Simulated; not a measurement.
# Se4SnCdCu2, r2SCAN: a self-consistent calculation at fixed positions

Program: an electronic-structure code (development build), plane waves with its own PAW datasets. The cell matches entry 1531985 of the Crystallography Open Database, at 1.022 times its volume per atom.

## Input

Lengths are in Å, energies in eV and positions fractional. Keys for the starting density, mixing and convergence are left out.

```yaml
crystal:
  lattice:
    - [0.0, 5.876319, 0.0]
    - [5.876319, 0.0, 0.0]
    - [2.938159, 2.938159, -5.743606]
  atoms:
    - { symbol: Se, position: [0.39975, 0.39975, 0.7247] }
    - { symbol: Se, position: [0.60025, 0.12445, 0.2753] }
    - { symbol: Se, position: [0.87555, 0.87555, 0.7247] }
    - { symbol: Se, position: [0.12445, 0.60025, 0.2753] }
    - { symbol: Sn, position: [0.5, 0.5, 0.0] }
    - { symbol: Cd, position: [0.0, 0.0, 0.0] }
    - { symbol: Cu, position: [0.75, 0.25, 0.5] }
    - { symbol: Cu, position: [0.25, 0.75, 0.5] }
kpoints:
  mp_grid: { grid: [4, 4, 3], shift: [0.0, 0.0, 0.5] }
magnetization:
  spin_polarized: false
scf:
  occupations: { method: fermi_dirac }
  lower_state_search: "off"
hamiltonian:
  pseudopotentials: { kind: paw }
  xc: r2scan
basis:
  ecutwfc: 500
```

## Result

- Free energy: -49485.3541 eV per cell, -6185.6693 eV per atom (its zero depends on the PAW datasets)
- Energy extrapolated to zero smearing: -49485.3529 eV per cell
- Valence electrons: 136
- k-points at the start of the run: 17
- Spin: not polarised

Electrons near each atom are the smooth valence density's integral over a sphere (radii in Å: Se 1.40, Sn 1.40, Cd 1.40, Cu 1.40). The spheres may overlap, only waves up to 11 Å⁻¹ are summed, and the values aren't ionic charges.

| Atom | Electrons |
|---|---|
| Se 1 | 15.15 |
| Se 2 | 15.15 |
| Se 3 | 15.15 |
| Se 4 | 15.15 |
| Sn 5 | 12.34 |
| Cd 6 | 18.69 |
| Cu 7 | 18.55 |
| Cu 8 | 18.55 |

Long-wave Fourier components of the smooth valence density, as its integral over the cell times exp(-iG·r), in electrons:

| h k l | d, Å | Re | Im |
|---|---|---|---|
| 0 0 1 | 5.744 | -14.8 | 0.00 |
| 0 1 0 | 5.231 | 3.23 | 0.00 |
| 0 1 1 | 5.231 | 3.23 | 0.00 |
| 1 0 0 | 5.231 | 3.23 | 0.00 |
| 1 0 1 | 5.231 | 3.23 | 0.00 |
| 1 1 1 | 4.155 | -6.53 | 0.00 |
| 1 -1 0 | 4.155 | -6.53 | 0.00 |
| 1 1 0 | 3.367 | 53.8 | 45.9 |
| 1 1 2 | 3.367 | 53.8 | -45.9 |
| 1 -1 1 | 3.367 | 53.8 | 45.9 |
| 1 -1 -1 | 3.367 | 53.8 | -45.9 |
| 0 1 2 | 3.208 | 8.51 | 0.00 |
| 0 1 -1 | 3.208 | 8.51 | 0.00 |
| 1 0 2 | 3.208 | 8.51 | 0.00 |

This state isn't known to be the ground state.
